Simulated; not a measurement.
# SbF6, a composed functional: a self-consistent calculation at fixed positions

Program: an electronic-structure code (development build), plane waves with its own PAW datasets. The system is an isolated atom, molecule or cluster in a periodic box.

## Input

Lengths are in Å, energies in eV and positions fractional. Keys for the starting density, mixing and convergence are left out.

```yaml
crystal:
  lattice:
    - [15.787473, 0.0, 0.0]
    - [0.0, 15.787473, 0.0]
    - [0.0, 0.0, 15.787473]
  atoms:
    - { symbol: Sb, position: [0.5, 0.5, 0.5] }
    - { symbol: F, position: [0.624991614, 0.5, 0.5] }
    - { symbol: F, position: [0.5, 0.624991614, 0.5] }
    - { symbol: F, position: [0.375008386, 0.5, 0.5] }
    - { symbol: F, position: [0.5, 0.375008386, 0.5] }
    - { symbol: F, position: [0.5, 0.5, 0.624991614] }
    - { symbol: F, position: [0.5, 0.5, 0.375008386] }
kpoints:
  mp_grid: { grid: [1, 1, 1], shift: [0.0, 0.0, 0.0] }
magnetization:
  spin_polarized: false
scf:
  occupations: { method: fermi_dirac }
  lower_state_search: "off"
hamiltonian:
  pseudopotentials: { kind: paw }
  xc: { exchange: r2scan, correlation: pbe }
total_charge: 1
basis:
  ecutwfc: 500
```

## Result

- Free energy: -11340.0571 eV per cell, -1620.0082 eV per atom (its zero depends on the PAW datasets)
- Energy extrapolated to zero smearing: -11339.8468 eV per cell
- Valence electrons: 56
- k-points at the start of the run: 1
- Spin: not polarised

Electrons near each atom are the smooth valence density's integral over a sphere (radii in Å: Sb 1.40, F 0.96). The spheres may overlap, only waves up to 11 Å⁻¹ are summed, and the values aren't ionic charges.

| Atom | Electrons |
|---|---|
| Sb 1 | 13.53 |
| F 2 | 6.56 |
| F 3 | 6.56 |
| F 4 | 6.56 |
| F 5 | 6.56 |
| F 6 | 6.56 |
| F 7 | 6.56 |

Long-wave Fourier components of the smooth valence density, as its integral over the cell times exp(-iG·r), in electrons:

| h k l | d, Å | Re | Im |
|---|---|---|---|
| 0 0 1 | 15.787 | -51.2 | 0.00 |
| 0 1 0 | 15.787 | -51.2 | 0.00 |
| 1 0 0 | 15.787 | -51.2 | 0.00 |
| 0 1 1 | 11.163 | 46.5 | 0.00 |
| 0 1 -1 | 11.163 | 46.5 | 0.00 |
| 1 0 1 | 11.163 | 46.5 | 0.00 |
| 1 0 -1 | 11.163 | 46.5 | 0.00 |
| 1 1 0 | 11.163 | 46.5 | 0.00 |
| 1 -1 0 | 11.163 | 46.5 | 0.00 |
| 1 1 1 | 9.115 | -41.9 | 0.00 |
| 1 1 -1 | 9.115 | -41.9 | 0.00 |
| 1 -1 1 | 9.115 | -41.9 | 0.00 |
| 1 -1 -1 | 9.115 | -41.9 | 0.00 |
| 0 0 2 | 7.894 | 39.7 | 0.00 |

This state isn't known to be the ground state.
